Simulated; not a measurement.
# AgZr3, a composed functional: a self-consistent calculation at fixed positions

Program: an electronic-structure code (development build), plane waves with its own PAW datasets. The cell matches entry 1509571 of the Crystallography Open Database, at 1.035 times its volume per atom.

## Input

Lengths are in Å, energies in eV and positions fractional. Keys for the starting density, mixing and convergence are left out.

```yaml
crystal:
  lattice:
    - [4.618194, 0.0, 0.0]
    - [0.0, 4.618194, 0.0]
    - [0.0, 0.0, 4.031564]
  atoms:
    - { symbol: Ag, position: [0.0, 0.0, 0.0] }
    - { symbol: Zr, position: [0.5, 0.5, 0.0] }
    - { symbol: Zr, position: [0.0, 0.5, 0.5] }
    - { symbol: Zr, position: [0.5, 0.0, 0.5] }
kpoints:
  mp_grid: { grid: [4, 4, 5], shift: [0.0, 0.0, 0.5] }
magnetization:
  spin_polarized: false
scf:
  occupations: { method: fermi_dirac }
  lower_state_search: "off"
hamiltonian:
  pseudopotentials: { kind: paw }
  xc: { exchange: rpw86, correlation: lda }
basis:
  ecutwfc: 420
```

## Result

- Free energy: -20492.6327 eV per cell, -5123.1582 eV per atom (its zero depends on the PAW datasets)
- Energy extrapolated to zero smearing: -20492.5223 eV per cell
- Valence electrons: 55
- k-points at the start of the run: 18
- Spin: not polarised

Electrons near each atom are the smooth valence density's integral over a sphere (radii in Å: Ag 1.40, Zr 1.40). The spheres may overlap, only waves up to 11 Å⁻¹ are summed, and the values aren't ionic charges.

| Atom | Electrons |
|---|---|
| Ag 1 | 18.25 |
| Zr 2 | 10.20 |
| Zr 3 | 10.11 |
| Zr 4 | 10.11 |

Long-wave Fourier components of the smooth valence density, as its integral over the cell times exp(-iG·r), in electrons:

| h k l | d, Å | Re | Im |
|---|---|---|---|
| 0 1 0 | 4.618 | 7.13 | 0.00 |
| 1 0 0 | 4.618 | 7.13 | 0.00 |
| 0 0 1 | 4.032 | 7.13 | 0.00 |
| 1 1 0 | 3.266 | 6.96 | 0.00 |
| 1 -1 0 | 3.266 | 6.96 | 0.00 |
| 0 1 1 | 3.037 | 6.80 | 0.00 |
| 0 1 -1 | 3.037 | 6.80 | 0.00 |
| 1 0 1 | 3.037 | 6.80 | 0.00 |
| 1 0 -1 | 3.037 | 6.80 | 0.00 |
| 1 1 1 | 2.538 | 25.3 | 0.00 |
| 1 1 -1 | 2.538 | 25.3 | 0.00 |
| 1 -1 1 | 2.538 | 25.3 | 0.00 |
| 1 -1 -1 | 2.538 | 25.3 | 0.00 |
| 0 2 0 | 2.309 | 22.3 | 0.00 |

This state isn't known to be the ground state.
